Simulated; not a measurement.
# Pb2Sb2O4Br2, r2SCAN: a self-consistent calculation at fixed positions

Program: an electronic-structure code (development build), plane waves with its own PAW datasets. The cell is a known structure type with other elements put in, at an estimated volume. It was generated, and needn't be a real material.

## Input

Lengths are in Å, energies in eV and positions fractional. Keys for the starting density, mixing and convergence are left out.

```yaml
crystal:
  lattice:
    - [5.771706, 0.0, 0.0]
    - [2.885853, -6.306848, 0.0]
    - [0.0, 0.0, -5.612039]
  atoms:
    - { symbol: Pb, position: [0.3812, 0.2376, 0.75] }
    - { symbol: Pb, position: [0.6188, 0.7624, 0.25] }
    - { symbol: Sb, position: [0.0795, 0.841, 0.75] }
    - { symbol: Sb, position: [0.9205, 0.159, 0.25] }
    - { symbol: O, position: [0.2183, 0.0, 0.0] }
    - { symbol: O, position: [0.7817, 0.0, 0.5] }
    - { symbol: O, position: [0.7817, 0.0, 0.0] }
    - { symbol: O, position: [0.2183, 0.0, 0.5] }
    - { symbol: Br, position: [0.7458, 0.5084, 0.75] }
    - { symbol: Br, position: [0.2542, 0.4916, 0.25] }
kpoints:
  mp_grid: { grid: [4, 3, 3], shift: [0.5, 0.5, 0.5] }
magnetization:
  spin_polarized: false
scf:
  occupations: { method: methfessel_paxton, width: 0.1439 }
  lower_state_search: "off"
hamiltonian:
  pseudopotentials: { kind: paw }
  xc: r2scan
basis:
  ecutwfc: 500
```

## Result

- Free energy: -44702.8911 eV per cell, -4470.2891 eV per atom (its zero depends on the PAW datasets)
- Energy extrapolated to zero smearing: -44702.8911 eV per cell
- Valence electrons: 96
- k-points at the start of the run: 12
- Spin: not polarised

Electrons near each atom are the smooth valence density's integral over a sphere (radii in Å: Pb 1.40, Sb 1.40, O 0.95, Br 1.40). The spheres may overlap, only waves up to 11 Å⁻¹ are summed, and the values aren't ionic charges.

| Atom | Electrons |
|---|---|
| Pb 1 | 11.73 |
| Pb 2 | 11.73 |
| Sb 3 | 13.07 |
| Sb 4 | 13.07 |
| O 5 | 5.68 |
| O 6 | 5.68 |
| O 7 | 5.68 |
| O 8 | 5.68 |
| Br 9 | 6.10 |
| Br 10 | 6.10 |

Long-wave Fourier components of the smooth valence density, as its integral over the cell times exp(-iG·r), in electrons:

| h k l | d, Å | Re | Im |
|---|---|---|---|
| 0 1 0 | 6.307 | 26.7 | 0.00 |
| 1 0 0 | 5.248 | 9.23 | 0.00 |
| 1 1 0 | 5.248 | 9.23 | 0.00 |
| 0 1 1 | 4.192 | 0.47 | 0.00 |
| 0 1 -1 | 4.192 | -0.47 | 0.00 |
| 1 0 1 | 3.833 | 14.2 | 0.00 |
| 1 0 -1 | 3.833 | -14.2 | 0.00 |
| 1 1 1 | 3.833 | -14.2 | 0.00 |
| 1 1 -1 | 3.833 | 14.2 | 0.00 |
| 1 2 0 | 3.398 | 15.9 | 0.00 |
| 1 -1 0 | 3.398 | 15.9 | 0.00 |
| 0 2 0 | 3.153 | 1.71 | 0.00 |
| 1 2 1 | 2.907 | -33.7 | 0.00 |
| 1 2 -1 | 2.907 | 33.7 | 0.00 |

This state isn't known to be the ground state.
